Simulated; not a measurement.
# Be2Li2P2, r2SCAN: a self-consistent calculation at fixed positions

Program: an electronic-structure code (development build), plane waves with its own PAW datasets. The cell is strained, with displaced atoms. It was generated, and needn't be a real material.

## Input

Lengths are in Å, energies in eV and positions fractional. Keys for the starting density, mixing and convergence are left out.

```yaml
crystal:
  lattice:
    - [3.660623, 0.010833, -0.007898]
    - [0.010833, 3.645664, -0.004642]
    - [-0.013171, -0.007741, 6.096559]
  atoms:
    - { symbol: Be, position: [0.01762, 0.023588, 0.988261] }
    - { symbol: Be, position: [0.500069, 0.514657, 0.016071] }
    - { symbol: Li, position: [0.521478, 0.047521, 0.667548] }
    - { symbol: Li, position: [0.02737, 0.50434, 0.328661] }
    - { symbol: P, position: [0.480295, 0.984797, 0.215452] }
    - { symbol: P, position: [0.025036, 0.480236, 0.765048] }
kpoints:
  mp_grid: { grid: [5, 5, 3], shift: [0.0, 0.0, 0.5] }
magnetization:
  spin_polarized: false
scf:
  occupations: { method: fermi_dirac }
  lower_state_search: "off"
hamiltonian:
  pseudopotentials: { kind: paw }
  xc: r2scan
basis:
  ecutwfc: 500
```

## Result

- Free energy: -2118.8239 eV per cell, -353.1373 eV per atom (its zero depends on the PAW datasets)
- Energy extrapolated to zero smearing: -2118.8239 eV per cell
- Valence electrons: 20
- k-points at the start of the run: 38
- Spin: not polarised

Electrons near each atom are the smooth valence density's integral over a sphere (radii in Å: Be 1.31, Li 1.40, P 1.39). The spheres may overlap, only waves up to 11 Å⁻¹ are summed, and the values aren't ionic charges.

| Atom | Electrons |
|---|---|
| Be 1 | 2.11 |
| Be 2 | 2.11 |
| Li 3 | 2.77 |
| Li 4 | 2.75 |
| P 5 | 4.78 |
| P 6 | 4.69 |

Long-wave Fourier components of the smooth valence density, as the integral over the cell of the density times exp(-iG·r), in electrons:

| h k l | d, Å | Re | Im |
|---|---|---|---|
| 0 0 1 | 6.096 | 1.70 | 0.04 |
| 1 0 0 | 3.660 | -0.04 | -0.94 |
| 0 1 0 | 3.646 | -0.08 | -0.69 |
| 1 0 -1 | 3.144 | 0.24 | -1.01 |
| 0 1 -1 | 3.132 | -0.78 | 0.90 |
| 1 0 1 | 3.132 | -0.65 | 0.69 |
| 0 1 1 | 3.125 | 1.27 | -0.42 |
| 0 0 2 | 3.048 | -4.48 | -0.52 |
| 1 1 0 | 2.591 | -4.98 | 0.66 |
| 1 -1 0 | 2.575 | -5.05 | 0.34 |
| 1 1 -1 | 2.389 | 2.20 | -0.72 |
| 1 1 1 | 2.380 | 1.10 | -0.55 |
| 1 -1 -1 | 2.373 | 1.55 | 0.04 |
| 1 -1 1 | 2.371 | 1.88 | 0.14 |

This state isn't known to be the ground state.
